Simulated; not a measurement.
# NbCrF6, r2SCAN: a self-consistent calculation at fixed positions

Program: an electronic-structure code (development build), plane waves with its own PAW datasets. The cell matches entry 4030623 of the Crystallography Open Database, at 1.023 times its volume per atom.

## Input

Lengths are in Å, energies in eV and positions fractional. Keys for the starting density, mixing and convergence are left out.

```yaml
crystal:
  lattice:
    - [0.0, 5.582023, 0.0]
    - [5.582023, 0.0, 0.0]
    - [2.791012, 2.791012, -4.258406]
  atoms:
    - { symbol: Nb, position: [0.0, 0.0, 0.0] }
    - { symbol: Cr, position: [0.5, 0.5, 0.0] }
    - { symbol: F, position: [0.244, 0.244, 0.0] }
    - { symbol: F, position: [0.244, 0.756, 0.0] }
    - { symbol: F, position: [0.756, 0.756, 0.0] }
    - { symbol: F, position: [0.756, 0.244, 0.0] }
    - { symbol: F, position: [0.216, 0.216, 0.568] }
    - { symbol: F, position: [0.784, 0.784, 0.432] }
kpoints:
  mp_grid: { grid: [4, 4, 4], shift: [0.0, 0.0, 0.5] }
magnetization:
  spin_polarized: false
scf:
  occupations: { method: fermi_dirac }
  lower_state_search: "off"
hamiltonian:
  pseudopotentials: { kind: paw }
  xc: r2scan
basis:
  ecutwfc: 500
```

## Result

- Free energy: -12808.1961 eV per cell, -1601.0245 eV per atom (its zero depends on the PAW datasets)
- Energy extrapolated to zero smearing: -12808.0854 eV per cell
- Valence electrons: 69
- k-points at the start of the run: 11
- Spin: not polarised

Electrons near each atom are the smooth valence density's integral over a sphere (radii in Å: Nb 1.40, Cr 1.40, F 0.96). The spheres may overlap, only waves up to 11 Å⁻¹ are summed, and the values aren't ionic charges.

| Atom | Electrons |
|---|---|
| Nb 1 | 12.55 |
| Cr 2 | 13.24 |
| F 3 | 6.80 |
| F 4 | 6.80 |
| F 5 | 6.80 |
| F 6 | 6.80 |
| F 7 | 6.81 |
| F 8 | 6.81 |

Long-wave Fourier components of the smooth valence density, as its integral over the cell times exp(-iG·r), in electrons:

| h k l | d, Å | Re | Im |
|---|---|---|---|
| 0 1 1 | 4.669 | 1.49 | 0.00 |
| 1 0 1 | 4.669 | 1.49 | 0.00 |
| 0 1 0 | 4.669 | 1.49 | 0.00 |
| 1 0 0 | 4.669 | 1.49 | 0.00 |
| 0 0 1 | 4.258 | 33.4 | 0.00 |
| 1 1 1 | 3.947 | 31.3 | 0.00 |
| 1 -1 0 | 3.947 | 31.3 | 0.00 |
| 1 1 2 | 2.895 | 5.78 | 0.00 |
| 1 1 0 | 2.895 | 5.78 | 0.00 |
| 1 -1 1 | 2.895 | 5.78 | 0.00 |
| 1 -1 -1 | 2.895 | 5.78 | 0.00 |
| 0 2 1 | 2.791 | 4.57 | 0.00 |
| 2 0 1 | 2.791 | 4.57 | 0.00 |
| 0 1 2 | 2.530 | -8.08 | 0.00 |

This state isn't known to be the ground state.
